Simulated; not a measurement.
# Rh6Mo2, r2SCAN with spin-orbit coupling: a self-consistent calculation at fixed positions

Program: an electronic-structure code (development build), plane waves with its own PAW datasets. The cell is a known structure type with other elements put in, at an estimated volume. It was generated, and needn't be a real material.

## Input

Lengths are in Å, energies in eV and positions fractional. Keys for the starting density, mixing and convergence are left out.

```yaml
crystal:
  lattice:
    - [2.727772, 4.724638, 0.0]
    - [-2.727772, 4.724638, 0.0]
    - [0.0, 0.0, 4.359861]
  atoms:
    - { symbol: Rh, position: [0.833, 0.833, 0.25] }
    - { symbol: Rh, position: [0.167, 0.666, 0.75] }
    - { symbol: Rh, position: [0.334, 0.833, 0.25] }
    - { symbol: Rh, position: [0.167, 0.167, 0.75] }
    - { symbol: Rh, position: [0.833, 0.334, 0.25] }
    - { symbol: Rh, position: [0.666, 0.167, 0.75] }
    - { symbol: Mo, position: [0.3333, 0.3334, 0.25] }
    - { symbol: Mo, position: [0.6666, 0.6667, 0.75] }
kpoints:
  mp_grid: { grid: [4, 4, 4], shift: [0.0, 0.0, 0.0] }
magnetization:
  noncollinear: true
  spin_orbit: true
scf:
  occupations: { method: fermi_dirac, width: 0.0106 }
hamiltonian:
  pseudopotentials: { kind: paw_fr }
  xc: r2scan
basis:
  ecutwfc: 500
```

## Result

- Free energy: -48376.2769 eV per cell, -6047.0346 eV per atom (its zero depends on the PAW datasets)
- Energy extrapolated to zero smearing: -48376.2746 eV per cell
- Valence electrons: 130
- k-points at the start of the run: 21
- Spin: spinor wavefunctions, with every site's spin moment under 0.01 μB

Electrons near each atom are the smooth valence density's integral over a sphere (radii in Å: Rh 1.40, Mo 1.40). The spheres may overlap, only waves up to 11 Å⁻¹ are summed, and the values aren't ionic charges.

| Atom | Electrons |
|---|---|
| Rh 1 | 16.54 |
| Rh 2 | 16.54 |
| Rh 3 | 16.54 |
| Rh 4 | 16.54 |
| Rh 5 | 16.54 |
| Rh 6 | 16.54 |
| Mo 7 | 12.72 |
| Mo 8 | 12.72 |

Long-wave Fourier components of the smooth valence density, as the integral over the cell of the density times exp(-iG·r), in electrons:

| h k l | d, Å | Re | Im |
|---|---|---|---|
| 0 1 0 | 4.725 | 2.97 | 0.00 |
| 1 0 0 | 4.725 | 2.97 | 0.00 |
| 1 1 0 | 4.725 | 2.98 | 0.00 |
| 0 1 1 | 3.204 | 5.50 | 0.00 |
| 0 1 -1 | 3.204 | -5.50 | 0.00 |
| 1 0 1 | 3.204 | 5.50 | 0.00 |
| 1 0 -1 | 3.204 | -5.50 | 0.00 |
| 1 1 1 | 3.204 | -5.50 | 0.00 |
| 1 1 -1 | 3.204 | 5.50 | 0.00 |
| 1 -1 0 | 2.728 | -5.87 | 0.01 |
| 1 2 0 | 2.728 | -5.87 | 0.00 |
| 2 1 0 | 2.728 | -5.87 | 0.00 |
| 0 2 0 | 2.362 | -30.7 | 0.00 |
| 2 0 0 | 2.362 | -30.7 | 0.00 |

A later search on this cell and these settings reached a state 1.3 meV per atom lower, so the state above isn't the ground state.
